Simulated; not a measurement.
# CHf4, PBE0: a self-consistent calculation at fixed positions

Program: an electronic-structure code (development build), plane waves with its own PAW datasets. The system is an isolated atom, molecule or cluster in a periodic box.

## Input

Lengths are in Å, energies in eV and positions fractional. Keys for the starting density, mixing and convergence are left out.

```yaml
crystal:
  lattice:
    - [14.583172, 0.0, 0.0]
    - [0.0, 14.583172, 0.0]
    - [0.0, 0.0, 14.583172]
  atoms:
    - { symbol: C, position: [0.5, 0.5, 0.5] }
    - { symbol: Hf, position: [0.5, 0.329952741, 0.5] }
    - { symbol: Hf, position: [0.670047259, 0.5, 0.5] }
    - { symbol: Hf, position: [0.329952741, 0.5, 0.5] }
    - { symbol: Hf, position: [0.5, 0.670047259, 0.5] }
kpoints:
  mp_grid: { grid: [1, 1, 1], shift: [0, 0, 0] }
magnetization:
  spin_polarized: false
scf:
  occupations: { method: fermi_dirac }
hamiltonian:
  pseudopotentials: { kind: paw }
  xc: pbe0
basis:
  ecutwfc: 420
```

## Result

- Free energy: -63107.4791 eV per cell, -12621.4958 eV per atom (its zero depends on the PAW datasets)
- Valence electrons: 108
- k-points at the start of the run: 1
- Spin: not polarised

Electrons near each atom are the smooth valence density's integral over a sphere (radii in Å: C 1.06, Hf 1.40). The spheres may overlap, only waves up to 11 Å⁻¹ are summed, and the values aren't ionic charges.

| Atom | Electrons |
|---|---|
| C 1 | 3.43 |
| Hf 2 | 23.52 |
| Hf 3 | 23.52 |
| Hf 4 | 23.52 |
| Hf 5 | 23.52 |

Long-wave Fourier components of the smooth valence density, as its integral over the cell times exp(-iG·r), in electrons:

| h k l | d, Å | Re | Im |
|---|---|---|---|
| 0 0 1 | 14.583 | -105 | 0.00 |
| 0 1 0 | 14.583 | -79.3 | 0.00 |
| 1 0 0 | 14.583 | -79.3 | 0.00 |
| 0 1 1 | 10.312 | 77.5 | 0.00 |
| 0 1 -1 | 10.312 | 77.5 | 0.00 |
| 1 0 1 | 10.312 | 77.5 | 0.00 |
| 1 0 -1 | 10.312 | 77.5 | 0.00 |
| 1 1 0 | 10.312 | 52.0 | 0.00 |
| 1 -1 0 | 10.312 | 52.0 | 0.00 |
| 1 1 1 | 8.420 | -50.9 | 0.00 |
| 1 1 -1 | 8.420 | -50.9 | 0.00 |
| 1 -1 1 | 8.420 | -50.9 | 0.00 |
| 1 -1 -1 | 8.420 | -50.9 | 0.00 |
| 0 0 2 | 7.292 | 98.7 | 0.00 |

This state isn't known to be the ground state.
